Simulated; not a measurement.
# Zn3I6, PBE: a self-consistent calculation at fixed positions

Program: an electronic-structure code (development build), plane waves with its own PAW datasets. The cell is a slab in vacuum. It was generated, and needn't be a real material.

## Input

Lengths are in Å, energies in eV and positions fractional. Keys for the starting density, mixing and convergence are left out.

```yaml
crystal:
  lattice:
    - [8.57865, 0.0, 0.0]
    - [0.091845, 4.182986, 0.0]
    - [0.0, 0.0, 21.738259]
  atoms:
    - { symbol: Zn, position: [0.104714, 0.735609, 0.061943] }
    - { symbol: Zn, position: [0.359703, 0.255045, 0.204319] }
    - { symbol: Zn, position: [0.631357, 0.731221, 0.340147] }
    - { symbol: I, position: [0.36823, 0.250389, 0.057487] }
    - { symbol: I, position: [0.621283, 0.783561, 0.200004] }
    - { symbol: I, position: [0.876447, 0.26545, 0.343599] }
    - { symbol: I, position: [0.863495, 0.252698, 0.067387] }
    - { symbol: I, position: [0.133645, 0.751455, 0.204781] }
    - { symbol: I, position: [0.35875, 0.236669, 0.337305] }
kpoints:
  mp_grid: { grid: [2, 4, 1], shift: [0.0, 0.0, 0.0] }
magnetization:
  spin_polarized: false
scf:
  occupations: { method: fermi_dirac }
  lower_state_search: "off"
hamiltonian:
  pseudopotentials: { kind: paw }
  xc: pbe
basis:
  ecutwfc: 420
```

## Result

- Free energy: -55037.3339 eV per cell, -6115.2593 eV per atom (its zero depends on the PAW datasets)
- Energy extrapolated to zero smearing: -55037.3321 eV per cell
- Valence electrons: 138
- k-points at the start of the run: 6
- Spin: not polarised

Electrons near each atom are the smooth valence density's integral over a sphere (radii in Å: Zn 1.40, I 1.40). The spheres may overlap, only waves up to 11 Å⁻¹ are summed, and the values aren't ionic charges.

| Atom | Electrons |
|---|---|
| Zn 1 | 10.72 |
| Zn 2 | 10.84 |
| Zn 3 | 10.72 |
| I 4 | 15.02 |
| I 5 | 15.04 |
| I 6 | 15.02 |
| I 7 | 15.01 |
| I 8 | 15.04 |
| I 9 | 15.03 |

Long-wave Fourier components of the smooth valence density, as the integral over the cell of the density times exp(-iG·r), in electrons:

| h k l | d, Å | Re | Im |
|---|---|---|---|
| 0 0 1 | 21.738 | 30.8 | -99.2 |
| 0 0 2 | 10.869 | -23.9 | -15.7 |
| 1 0 0 | 8.577 | -5.80 | -8.96 |
| 1 0 1 | 7.978 | 2.71 | -3.54 |
| 1 0 -1 | 7.978 | 13.2 | -22.0 |
| 0 0 3 | 7.246 | 25.0 | -17.5 |
| 1 0 2 | 6.733 | -0.01 | -6.70 |
| 1 0 -2 | 6.733 | 29.1 | 7.59 |
| 1 0 3 | 5.535 | 5.24 | -4.29 |
| 1 0 -3 | 5.535 | -1.94 | 21.1 |
| 0 0 4 | 5.435 | -10.1 | -32.3 |
| 1 0 4 | 4.591 | 3.80 | -21.3 |
| 1 0 -4 | 4.591 | -6.75 | -3.00 |
| 0 0 5 | 4.348 | 11.5 | -2.10 |

This state isn't known to be the ground state.
